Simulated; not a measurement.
# Sr2N4H8, r2SCAN: a self-consistent calculation at fixed positions

Program: an electronic-structure code (development build), plane waves with its own PAW datasets. The cell is strained, with displaced atoms. It was generated, and needn't be a real material.

## Input

Lengths are in Å, energies in eV and positions fractional. Keys for the starting density, mixing and convergence are left out.

```yaml
crystal:
  lattice:
    - [-0.023991, 5.562313, -0.04973]
    - [5.519605, -0.023991, -0.057505]
    - [2.805354, 2.818927, -5.465928]
  atoms:
    - { symbol: Sr, position: [0.005594, 0.000833, 0.99595] }
    - { symbol: Sr, position: [0.735546, 0.253436, 0.500198] }
    - { symbol: "N", position: [0.241305, 0.217082, 0.521669] }
    - { symbol: "N", position: [0.991957, 0.485922, 0.027107] }
    - { symbol: "N", position: [0.509051, 0.01468, 0.974713] }
    - { symbol: "N", position: [0.755811, 0.760887, 0.491733] }
    - { symbol: H, position: [0.87679, 0.707111, 0.593159] }
    - { symbol: H, position: [0.449261, 0.799933, 0.103289] }
    - { symbol: H, position: [0.546791, 0.693865, 0.597508] }
    - { symbol: H, position: [0.444811, 0.111802, 0.089009] }
    - { symbol: H, position: [0.886652, 0.563523, 0.907381] }
    - { symbol: H, position: [0.305614, 0.152043, 0.39525] }
    - { symbol: H, position: [0.21453, 0.555803, 0.888604] }
    - { symbol: H, position: [0.297761, 0.468778, 0.401014] }
kpoints:
  mp_grid: { grid: [4, 4, 4], shift: [0.0, 0.5, 0.5] }
magnetization:
  spin_polarized: false
scf:
  occupations: { method: fermi_dirac }
  lower_state_search: "off"
hamiltonian:
  pseudopotentials: { kind: paw }
  xc: r2scan
basis:
  ecutwfc: 500
```

## Result

- Free energy: -8784.6677 eV per cell, -627.4763 eV per atom (its zero depends on the PAW datasets)
- Energy extrapolated to zero smearing: -8784.6677 eV per cell
- Valence electrons: 48
- k-points at the start of the run: 32
- Spin: not polarised

Electrons near each atom are the smooth valence density's integral over a sphere (radii in Å: Sr 1.40, N 1.02, H 0.66). The spheres may overlap, only waves up to 11 Å⁻¹ are summed, and the values aren't ionic charges.

| Atom | Electrons |
|---|---|
| Sr 1 | 8.03 |
| Sr 2 | 8.05 |
| N 3 | 5.09 |
| N 4 | 5.03 |
| N 5 | 5.16 |
| N 6 | 5.14 |
| H 7 | 0.81 |
| H 8 | 0.88 |
| H 9 | 0.94 |
| H 10 | 0.89 |
| H 11 | 0.79 |
| H 12 | 1.01 |
| H 13 | 0.80 |
| H 14 | 0.69 |

Long-wave Fourier components of the smooth valence density, as the integral over the cell of the density times exp(-iG·r), in electrons:

| h k l | d, Å | Re | Im |
|---|---|---|---|
| 0 0 1 | 5.411 | -0.08 | 0.54 |
| 1 0 1 | 4.984 | 6.85 | -6.94 |
| 0 1 1 | 4.959 | 5.72 | 6.66 |
| 1 0 0 | 4.910 | 5.58 | 6.00 |
| 0 1 0 | 4.875 | 6.89 | -6.44 |
| 1 -1 0 | 3.935 | 0.01 | -1.44 |
| 1 1 1 | 3.900 | -0.17 | -0.16 |
| 1 1 2 | 3.206 | -7.09 | 0.56 |
| 1 -1 -1 | 3.186 | -7.00 | 0.29 |
| 1 -1 1 | 3.179 | -6.69 | 1.22 |
| 1 1 0 | 3.123 | -6.69 | -0.21 |
| 1 0 2 | 3.052 | 4.32 | 4.07 |
| 0 1 2 | 3.049 | 5.35 | -3.97 |
| 1 0 -1 | 3.001 | 5.05 | -4.53 |

This state isn't known to be the ground state.
